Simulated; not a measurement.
# NiO6La2Zn, revPBE: a self-consistent calculation at fixed positions

Program: an electronic-structure code (development build), plane waves with its own PAW datasets. The cell is a known structure type with other elements put in, at an estimated volume. It was generated, and needn't be a real material.

## Input

Lengths are in Å, energies in eV and positions fractional. Keys for the starting density, mixing and convergence are left out.

```yaml
crystal:
  lattice:
    - [0.0, 5.61639, 0.0]
    - [5.61639, 0.0, 0.0]
    - [2.808195, 2.808195, -4.029836]
  atoms:
    - { symbol: Ni, position: [0.5, 0.5, 0.0] }
    - { symbol: O, position: [0.257, 0.257, 0.486] }
    - { symbol: O, position: [0.743, 0.743, 0.514] }
    - { symbol: O, position: [0.2238, 0.2934, 0.0] }
    - { symbol: O, position: [0.2934, 0.7762, 0.0] }
    - { symbol: O, position: [0.7762, 0.7066, 0.0] }
    - { symbol: O, position: [0.7066, 0.2238, 0.0] }
    - { symbol: La, position: [0.75, 0.25, 0.5] }
    - { symbol: La, position: [0.25, 0.75, 0.5] }
    - { symbol: Zn, position: [0.0, 0.0, 0.0] }
kpoints:
  mp_grid: { grid: [4, 4, 5], shift: [0.0, 0.0, 0.0] }
magnetization:
  spin_polarized: false
scf:
  occupations: { method: fermi_dirac, width: 0.0107 }
  lower_state_search: "off"
hamiltonian:
  pseudopotentials: { kind: paw }
  xc: revpbe
basis:
  ecutwfc: 420
```

## Result

- Free energy: -25099.0894 eV per cell, -2509.9089 eV per atom (its zero depends on the PAW datasets)
- Energy extrapolated to zero smearing: -25099.0894 eV per cell
- Valence electrons: 88
- k-points at the start of the run: 42
- Spin: not polarised

Electrons near each atom are the smooth valence density's integral over a sphere (radii in Å: Ni 1.38, O 0.95, La 1.40, Zn 1.40). The spheres may overlap, only waves up to 11 Å⁻¹ are summed, and the values aren't ionic charges.

| Atom | Electrons |
|---|---|
| Ni 1 | 18.39 |
| O 2 | 5.63 |
| O 3 | 5.63 |
| O 4 | 5.63 |
| O 5 | 5.63 |
| O 6 | 5.63 |
| O 7 | 5.63 |
| La 8 | 8.03 |
| La 9 | 8.03 |
| Zn 10 | 11.64 |

Long-wave Fourier components of the smooth valence density, as its integral over the cell times exp(-iG·r), in electrons:

| h k l | d, Å | Re | Im |
|---|---|---|---|
| 0 1 0 | 4.608 | -7.19 | 0.00 |
| 0 1 1 | 4.608 | -7.19 | 0.00 |
| 1 0 0 | 4.608 | -7.19 | 0.00 |
| 1 0 1 | 4.608 | -7.19 | 0.00 |
| 0 0 1 | 4.030 | 23.1 | 0.00 |
| 1 1 1 | 3.971 | 22.1 | 0.00 |
| 1 -1 0 | 3.971 | 22.1 | 0.00 |
| 1 1 0 | 2.829 | 18.9 | 0.00 |
| 1 1 2 | 2.829 | 18.9 | 0.00 |
| 1 -1 1 | 2.829 | 18.9 | 0.00 |
| 1 -1 -1 | 2.829 | 18.9 | 0.00 |
| 0 2 1 | 2.808 | 21.3 | 0.00 |
| 2 0 1 | 2.808 | 21.3 | 0.00 |
| 0 1 2 | 2.424 | -4.34 | 0.00 |

This state isn't known to be the ground state.
